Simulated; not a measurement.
# CeAs, r2SCAN: a self-consistent calculation at fixed positions

Program: an electronic-structure code (development build), plane waves with its own PAW datasets. The cell is a known structure type with other elements put in, at an estimated volume. It was generated, and needn't be a real material.

## Input

Lengths are in Å, energies in eV and positions fractional. Keys for the starting density, mixing and convergence are left out.

```yaml
crystal:
  lattice:
    - [0.0, 3.060221, 3.060221]
    - [3.060221, 0.0, 3.060221]
    - [3.060221, 3.060221, 0.0]
  atoms:
    - { symbol: Ce, position: [0.0, 0.0, 0.0] }
    - { symbol: As, position: [0.5, 0.5, 0.5] }
kpoints:
  mp_grid: { grid: [5, 5, 5], shift: [0.0, 0.0, 0.0] }
magnetization:
  spin_polarized: false
scf:
  occupations: { method: cold, width: 0.0701 }
  lower_state_search: standard
hamiltonian:
  pseudopotentials: { kind: paw }
  xc: r2scan
basis:
  ecutwfc: 500
```

## Result

- Free energy: -11457.3987 eV per cell, -5728.6994 eV per atom (its zero depends on the PAW datasets)
- Energy extrapolated to zero smearing: -11457.3980 eV per cell
- Valence electrons: 27
- k-points at the start of the run: 10
- Spin: not polarised

Electrons near each atom are the smooth valence density's integral over a sphere (radii in Å: Ce 1.40, As 1.40). The spheres may overlap, only waves up to 11 Å⁻¹ are summed, and the values aren't ionic charges.

| Atom | Electrons |
|---|---|
| Ce 1 | 9.21 |
| As 2 | 14.17 |

Long-wave Fourier components of the smooth valence density, as its integral over the cell times exp(-iG·r), in electrons:

| h k l | d, Å | Re | Im |
|---|---|---|---|
| 0 0 1 | 3.534 | -5.45 | 0.00 |
| 0 1 0 | 3.534 | -5.45 | 0.00 |
| 1 0 0 | 3.534 | -5.45 | 0.00 |
| 1 1 1 | 3.534 | -5.45 | 0.00 |
| 0 1 1 | 3.060 | 14.9 | 0.00 |
| 1 0 1 | 3.060 | 14.9 | 0.00 |
| 1 1 0 | 3.060 | 14.9 | 0.00 |
| 1 2 1 | 2.164 | 9.75 | 0.00 |
| 2 1 1 | 2.164 | 9.75 | 0.00 |
| 0 1 -1 | 2.164 | 9.75 | 0.00 |
| 1 0 -1 | 2.164 | 9.75 | 0.00 |
| 1 1 2 | 2.164 | 9.75 | 0.00 |
| 1 -1 0 | 2.164 | 9.75 | 0.00 |
| 0 1 2 | 1.845 | -5.48 | 0.00 |

This state isn't known to be the ground state.
